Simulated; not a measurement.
# Cu2GeAuSe4, r2SCAN with spin-orbit coupling: a self-consistent calculation at fixed positions

Program: an electronic-structure code (development build), plane waves with its own PAW datasets. The cell is a known structure type with other elements put in, then strained and with its atoms displaced. It was generated, and needn't be a real material.

## Input

Lengths are in Å, energies in eV and positions fractional. Keys for the starting density, mixing and convergence are left out.

```yaml
crystal:
  lattice:
    - [-0.018014, 5.452475, 0.078023]
    - [5.468393, -0.018014, -0.056483]
    - [2.780791, 2.640425, -5.473833]
  atoms:
    - { symbol: Cu, position: [0.263188, 0.742223, 0.497612], spin: 1, spin_axis: [0.41608, 0.39507, -0.81902] }
    - { symbol: Cu, position: [0.747361, 0.25282, 0.498946], spin: 1, spin_axis: [0.41608, 0.39507, -0.81902] }
    - { symbol: Ge, position: [0.498088, 0.503149, 0.999472] }
    - { symbol: Au, position: [0.009383, 0.009903, 0.98298] }
    - { symbol: Se, position: [0.374455, 0.370656, 0.749695] }
    - { symbol: Se, position: [0.623964, 0.142305, 0.237052] }
    - { symbol: Se, position: [0.866362, 0.874322, 0.754093] }
    - { symbol: Se, position: [0.137714, 0.615384, 0.246672] }
kpoints:
  mp_grid: { grid: [4, 4, 4], shift: [0.5, 0.0, 0.5] }
magnetization:
  noncollinear: true
  spin_orbit: true
scf:
  occupations: { method: fermi_dirac }
hamiltonian:
  pseudopotentials: { kind: paw_fr }
  xc: r2scan
basis:
  ecutwfc: 500
```

## Result

- Free energy: -52597.9321 eV per cell, -6574.7415 eV per atom (its zero depends on the PAW datasets)
- Energy extrapolated to zero smearing: -52597.8731 eV per cell
- Valence electrons: 135
- k-points at the start of the run: 64
- Spin: spinor wavefunctions, with every site's spin moment under 0.01 μB

Electrons near each atom are the smooth valence density's integral over a sphere (radii in Å: Cu 1.40, Ge 1.40, Au 1.40, Se 1.40). The spheres may overlap, only waves up to 11 Å⁻¹ are summed, and the values aren't ionic charges.

| Atom | Electrons |
|---|---|
| Cu 1 | 18.70 |
| Cu 2 | 18.73 |
| Ge 3 | 13.30 |
| Au 4 | 18.26 |
| Se 5 | 15.43 |
| Se 6 | 15.32 |
| Se 7 | 15.38 |
| Se 8 | 15.30 |

Long-wave Fourier components of the smooth valence density, as its integral over the cell times exp(-iG·r), in electrons:

| h k l | d, Å | Re | Im |
|---|---|---|---|
| 0 0 1 | 5.482 | -4.66 | 1.44 |
| 1 0 0 | 4.937 | 0.79 | -1.33 |
| 0 1 1 | 4.933 | 4.54 | 2.44 |
| 0 1 0 | 4.854 | 1.24 | -2.56 |
| 1 0 1 | 4.827 | 3.70 | 1.70 |
| 1 -1 0 | 3.872 | -6.95 | 2.59 |
| 1 1 1 | 3.848 | -7.26 | -1.09 |
| 1 -1 -1 | 3.215 | 51.3 | -48.0 |
| 1 1 0 | 3.158 | 52.2 | 42.7 |
| 1 1 2 | 3.142 | 53.1 | -43.5 |
| 1 -1 1 | 3.113 | 50.4 | 44.7 |
| 1 0 -1 | 3.076 | 4.50 | -1.73 |
| 0 1 2 | 3.067 | 0.65 | 2.92 |
| 0 1 -1 | 3.010 | 4.56 | -3.61 |

This state isn't known to be the ground state.
